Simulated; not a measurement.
# F12Bi2Ag, r2SCAN: a self-consistent calculation at fixed positions

Program: an electronic-structure code (development build), plane waves with its own PAW datasets. The cell is disordered. It was generated, and needn't be a real material.

## Input

Lengths are in Å, energies in eV and positions fractional. Keys for the starting density, mixing and convergence are left out.

```yaml
crystal:
  lattice:
    - [6.377091, 0.162381, -3.813753]
    - [1.639903, 6.088922, -0.417555]
    - [1.332303, -0.298421, 5.215135]
  atoms:
    - { symbol: F, position: [0.461466, 0.764019, 0.035732] }
    - { symbol: F, position: [0.309333, 0.011633, 0.711481] }
    - { symbol: F, position: [0.610575, 0.316927, 0.565002] }
    - { symbol: F, position: [0.44764, 0.906798, 0.3952] }
    - { symbol: F, position: [0.863306, 0.537791, 0.726017] }
    - { symbol: F, position: [0.673617, 0.033809, 0.191088] }
    - { symbol: F, position: [0.883046, 0.474391, 0.198068] }
    - { symbol: F, position: [0.584582, 0.063019, 0.773139] }
    - { symbol: Bi, position: [0.986352, 0.016768, 0.007668] }
    - { symbol: Bi, position: [0.314967, 0.329617, 0.099359] }
    - { symbol: F, position: [0.751089, 0.836648, 0.516884] }
    - { symbol: F, position: [0.647989, 0.565983, 0.357893] }
    - { symbol: F, position: [0.728365, 0.75792, 0.968903] }
    - { symbol: F, position: [0.536006, 0.64423, 0.674534] }
    - { symbol: Ag, position: [0.142969, 0.665131, 0.551443] }
kpoints:
  mp_grid: { grid: [3, 3, 4], shift: [0.5, 0.5, 0.0] }
magnetization:
  spin_polarized: false
scf:
  occupations: { method: fermi_dirac, width: 0.0307 }
  lower_state_search: "off"
hamiltonian:
  pseudopotentials: { kind: paw }
  xc: r2scan
basis:
  ecutwfc: 500
```

## Result

- Free energy: -42105.8416 eV per cell, -2807.0561 eV per atom (its zero depends on the PAW datasets)
- Energy extrapolated to zero smearing: -42105.8166 eV per cell
- Valence electrons: 133
- k-points at the start of the run: 19
- Spin: not polarised

Electrons near each atom are the smooth valence density's integral over a sphere (radii in Å: F 0.96, Bi 1.40, Ag 1.40). The spheres may overlap, only waves up to 11 Å⁻¹ are summed, and the values aren't ionic charges.

| Atom | Electrons |
|---|---|
| F 1 | 6.44 |
| F 2 | 6.52 |
| F 3 | 6.46 |
| F 4 | 6.45 |
| F 5 | 6.47 |
| F 6 | 6.50 |
| F 7 | 6.49 |
| F 8 | 6.45 |
| Bi 9 | 12.24 |
| Bi 10 | 12.24 |
| F 11 | 6.44 |
| F 12 | 6.39 |
| F 13 | 6.42 |
| F 14 | 6.42 |
| Ag 15 | 17.65 |

Long-wave Fourier components of the smooth valence density, as its integral over the cell times exp(-iG·r), in electrons:

| h k l | d, Å | Re | Im |
|---|---|---|---|
| 1 0 0 | 6.850 | -13.1 | 9.51 |
| 0 1 0 | 6.069 | 0.90 | 22.9 |
| 1 1 0 | 5.325 | -12.5 | 2.60 |
| 0 0 1 | 5.164 | -3.88 | 4.73 |
| 1 0 -1 | 4.831 | 2.25 | 1.29 |
| 1 1 -1 | 4.130 | -4.93 | -8.56 |
| 1 -1 0 | 4.027 | -3.43 | -2.02 |
| 0 1 1 | 3.989 | 6.16 | -13.0 |
| 0 1 -1 | 3.879 | 22.6 | -18.3 |
| 1 0 1 | 3.657 | 7.51 | 1.61 |
| 1 -1 -1 | 3.505 | 15.0 | 21.3 |
| 2 0 0 | 3.425 | -2.56 | -8.60 |
| 2 1 0 | 3.410 | 16.7 | 1.59 |
| 1 1 1 | 3.392 | -5.26 | -3.48 |

This state isn't known to be the ground state.
